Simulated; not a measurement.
# Sn6Ga2TeMg, r2SCAN: a self-consistent calculation at fixed positions

Program: an electronic-structure code (development build), plane waves with its own PAW datasets. The cell is a known structure type with other elements put in, at an estimated volume. It was generated, and needn't be a real material.

## Input

Lengths are in Å, energies in eV and positions fractional. Keys for the starting density, mixing and convergence are left out.

```yaml
crystal:
  lattice:
    - [0.0, 4.600164, 4.600164]
    - [4.600164, 0.0, 4.600164]
    - [4.600164, 4.600164, 0.0]
  atoms:
    - { symbol: Sn, position: [0.7392, 0.2608, 0.2608] }
    - { symbol: Sn, position: [0.2608, 0.7392, 0.2608] }
    - { symbol: Sn, position: [0.2608, 0.7392, 0.7392] }
    - { symbol: Sn, position: [0.7392, 0.2608, 0.7392] }
    - { symbol: Sn, position: [0.2608, 0.2608, 0.7392] }
    - { symbol: Sn, position: [0.7392, 0.7392, 0.2608] }
    - { symbol: Ga, position: [0.25, 0.25, 0.25] }
    - { symbol: Ga, position: [0.75, 0.75, 0.75] }
    - { symbol: Te, position: [0.5, 0.5, 0.5] }
    - { symbol: Mg, position: [0.0, 0.0, 0.0] }
kpoints:
  mp_grid: { grid: [4, 4, 4], shift: [0.0, 0.0, 0.0] }
magnetization:
  spin_polarized: false
scf:
  occupations: { method: fermi_dirac }
  lower_state_search: "off"
hamiltonian:
  pseudopotentials: { kind: paw }
  xc: r2scan
basis:
  ecutwfc: 500
```

## Result

- Free energy: -52702.8054 eV per cell, -5270.2805 eV per atom (its zero depends on the PAW datasets)
- Energy extrapolated to zero smearing: -52702.7615 eV per cell
- Valence electrons: 136
- k-points at the start of the run: 8
- Spin: not polarised

Electrons near each atom are the smooth valence density's integral over a sphere (radii in Å: Sn 1.40, Ga 1.40, Te 1.40, Mg 1.40). The spheres may overlap, only waves up to 11 Å⁻¹ are summed, and the values aren't ionic charges.

| Atom | Electrons |
|---|---|
| Sn 1 | 12.85 |
| Sn 2 | 12.85 |
| Sn 3 | 12.85 |
| Sn 4 | 12.85 |
| Sn 5 | 12.85 |
| Sn 6 | 12.85 |
| Ga 7 | 11.75 |
| Ga 8 | 11.75 |
| Te 9 | 16.43 |
| Mg 10 | 10.19 |

Long-wave Fourier components of the smooth valence density, as its integral over the cell times exp(-iG·r), in electrons:

| h k l | d, Å | Re | Im |
|---|---|---|---|
| 0 0 1 | 5.312 | -8.97 | 0.00 |
| 0 1 0 | 5.312 | -8.97 | 0.00 |
| 1 0 0 | 5.312 | -8.97 | 0.00 |
| 1 1 1 | 5.312 | -8.97 | 0.00 |
| 0 1 1 | 4.600 | 20.7 | 0.00 |
| 1 0 1 | 4.600 | 20.7 | 0.00 |
| 1 1 0 | 4.600 | 20.7 | 0.00 |
| 1 2 1 | 3.253 | 19.2 | 0.00 |
| 2 1 1 | 3.253 | 19.2 | 0.00 |
| 0 1 -1 | 3.253 | 19.2 | 0.00 |
| 1 0 -1 | 3.253 | 19.2 | 0.00 |
| 1 1 2 | 3.253 | 19.2 | 0.00 |
| 1 -1 0 | 3.253 | 19.2 | 0.00 |
| 0 1 2 | 2.774 | -0.94 | 0.00 |

This state isn't known to be the ground state.
